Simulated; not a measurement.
# Cs2I2Rh2Cl2, r2SCAN: a self-consistent calculation at fixed positions

Program: an electronic-structure code (development build), plane waves with its own PAW datasets. The cell is a known structure type with other elements put in, then strained and with its atoms displaced. It was generated, and needn't be a real material.

## Input

Lengths are in Å, energies in eV and positions fractional. Keys for the starting density, mixing and convergence are left out.

```yaml
crystal:
  lattice:
    - [4.75708, -0.001971, 0.003782]
    - [2.381734, -7.714028, -0.002521]
    - [-0.005979, -0.004303, -7.482627]
  atoms:
    - { symbol: Cs, position: [0.414029, 0.189325, 0.262645] }
    - { symbol: Cs, position: [0.6106, 0.778992, 0.747981] }
    - { symbol: I, position: [0.323505, 0.399613, 0.757556] }
    - { symbol: I, position: [0.687336, 0.582123, 0.252127] }
    - { symbol: Rh, position: [0.856425, 0.224388, 0.747104] }
    - { symbol: Rh, position: [0.133501, 0.769271, 0.264716] }
    - { symbol: Cl, position: [0.973676, 0.002373, 0.49011] }
    - { symbol: Cl, position: [0.997212, 0.005964, 0.997066] }
kpoints:
  mp_grid: { grid: [4, 3, 3], shift: [0.5, 0.0, 0.5] }
magnetization:
  spin_polarized: false
scf:
  occupations: { method: fermi_dirac }
  lower_state_search: "off"
hamiltonian:
  pseudopotentials: { kind: paw }
  xc: r2scan
basis:
  ecutwfc: 500
```

## Result

- Free energy: -41430.9973 eV per cell, -5178.8747 eV per atom (its zero depends on the PAW datasets)
- Energy extrapolated to zero smearing: -41430.8633 eV per cell
- Valence electrons: 100
- k-points at the start of the run: 18
- Spin: not polarised

Electrons near each atom are the smooth valence density's integral over a sphere (radii in Å: Cs 1.40, I 1.40, Rh 1.40, Cl 1.28). The spheres may overlap, only waves up to 11 Å⁻¹ are summed, and the values aren't ionic charges.

| Atom | Electrons |
|---|---|
| Cs 1 | 6.70 |
| Cs 2 | 6.69 |
| I 3 | 15.14 |
| I 4 | 15.10 |
| Rh 5 | 16.02 |
| Rh 6 | 15.96 |
| Cl 7 | 6.27 |
| Cl 8 | 6.22 |

Long-wave Fourier components of the smooth valence density, as its integral over the cell times exp(-iG·r), in electrons:

| h k l | d, Å | Re | Im |
|---|---|---|---|
| 0 1 0 | 7.713 | -4.89 | -1.35 |
| 0 0 1 | 7.483 | -1.85 | -0.23 |
| 0 1 1 | 5.374 | 31.7 | -1.26 |
| 0 1 -1 | 5.367 | -33.2 | -1.38 |
| 1 1 0 | 4.547 | 21.5 | 1.62 |
| 1 0 0 | 4.545 | 8.37 | 2.56 |
| 1 1 -1 | 3.888 | 4.20 | -0.91 |
| 1 0 -1 | 3.888 | 1.77 | 0.64 |
| 1 1 1 | 3.884 | -5.90 | -0.71 |
| 1 0 1 | 3.881 | -3.15 | -1.66 |
| 0 2 0 | 3.857 | -12.5 | -1.80 |
| 0 0 2 | 3.741 | -47.8 | 4.60 |
| 1 2 0 | 3.493 | 16.6 | 1.23 |
| 1 -1 0 | 3.490 | 14.0 | -1.40 |

This state isn't known to be the ground state.
